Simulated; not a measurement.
# Rh2O4N, PBEsol with spin-orbit coupling: a self-consistent calculation at fixed positions

Program: an electronic-structure code (development build), plane waves with its own PAW datasets. The cell is a crystal's, with a point defect. It was generated, and needn't be a real material.

## Input

Lengths are in Å, energies in eV and positions fractional. Keys for the starting density, mixing and convergence are left out.

```yaml
crystal:
  lattice:
    - [4.576504, 0.018444, -0.048953]
    - [0.018654, 4.563468, -0.102898]
    - [-0.034243, -0.071169, 3.247009]
  atoms:
    - { symbol: Rh, position: [0.006348, 0.993132, 0.026342], spin: 1, spin_axis: [-0.01054, -0.02191, 0.9997] }
    - { symbol: Rh, position: [0.461561, 0.47875, 0.511203], spin: 1, spin_axis: [-0.01054, -0.02191, 0.9997] }
    - { symbol: O, position: [0.272862, 0.330264, 0.073901] }
    - { symbol: O, position: [0.7081, 0.692479, 0.924668] }
    - { symbol: O, position: [0.767772, 0.166646, 0.483595] }
    - { symbol: O, position: [0.19681, 0.769462, 0.502369] }
    - { symbol: "N", position: [0.527571, 0.957032, 0.154833] }
kpoints:
  mp_grid: { grid: [4, 4, 6], shift: [0.0, 0.5, 0.5] }
magnetization:
  noncollinear: true
  spin_orbit: true
scf:
  occupations: { method: fermi_dirac, width: 0.0423 }
hamiltonian:
  pseudopotentials: { kind: paw_fr }
  xc: pbesol
basis:
  ecutwfc: 420
```

## Result

- Free energy: -15289.9730 eV per cell, -2184.2819 eV per atom (its zero depends on the PAW datasets)
- Energy extrapolated to zero smearing: -15289.9565 eV per cell
- Valence electrons: 63
- k-points at the start of the run: 96
- Spin: spinor wavefunctions
- Total spin moment of the cell: about (0.0, -0.6, 0.3) μB

Electrons near each atom are the smooth valence density's integral over a sphere (radii in Å: Rh 1.40, O 0.95, N 1.02). The spheres may overlap, only waves up to 11 Å⁻¹ are summed, and the values aren't ionic charges. The spin moments are the program's own, under a smooth weight round each atom that overlaps its neighbours', so an atom can show some of a neighbour's spin and they needn't add up to the total.

| Atom | Electrons | Spin moment (x, y, z), μB |
|---|---|---|
| Rh 1 | 16.69 | 0.00, -0.05, 0.03 |
| Rh 2 | 17.38 | 0.00, -0.07, 0.04 |
| O 3 | 5.76 | 0.01, -0.05, 0.03 |
| O 4 | 5.67 | 0.00, -0.09, 0.05 |
| O 5 | 5.61 | 0.00, -0.05, 0.03 |
| O 6 | 5.71 | -0.01, -0.07, 0.04 |
| N 7 | 4.54 | 0.00, -0.27, 0.16 |

Long-wave Fourier components of the smooth valence density, as its integral over the cell times exp(-iG·r), in electrons:

| h k l | d, Å | Re | Im |
|---|---|---|---|
| 1 0 0 | 4.576 | -3.37 | -3.04 |
| 0 1 0 | 4.560 | 2.87 | 0.83 |
| 0 0 1 | 3.244 | 0.78 | -4.17 |
| 1 1 0 | 3.242 | 19.5 | 6.69 |
| 1 -1 0 | 3.218 | 20.1 | 3.45 |
| 0 1 -1 | 2.700 | 18.0 | 6.07 |
| 1 0 -1 | 2.673 | 16.5 | 2.08 |
| 1 0 1 | 2.621 | 11.1 | 1.64 |
| 0 1 1 | 2.590 | 11.6 | -2.69 |
| 1 1 -1 | 2.348 | -14.3 | -6.00 |
| 1 -1 1 | 2.304 | 12.1 | 0.64 |
| 2 0 0 | 2.288 | 4.97 | 0.24 |
| 0 2 0 | 2.280 | 8.26 | 2.48 |
| 1 -1 -1 | 2.266 | 8.92 | -2.09 |

This state isn't known to be the ground state.
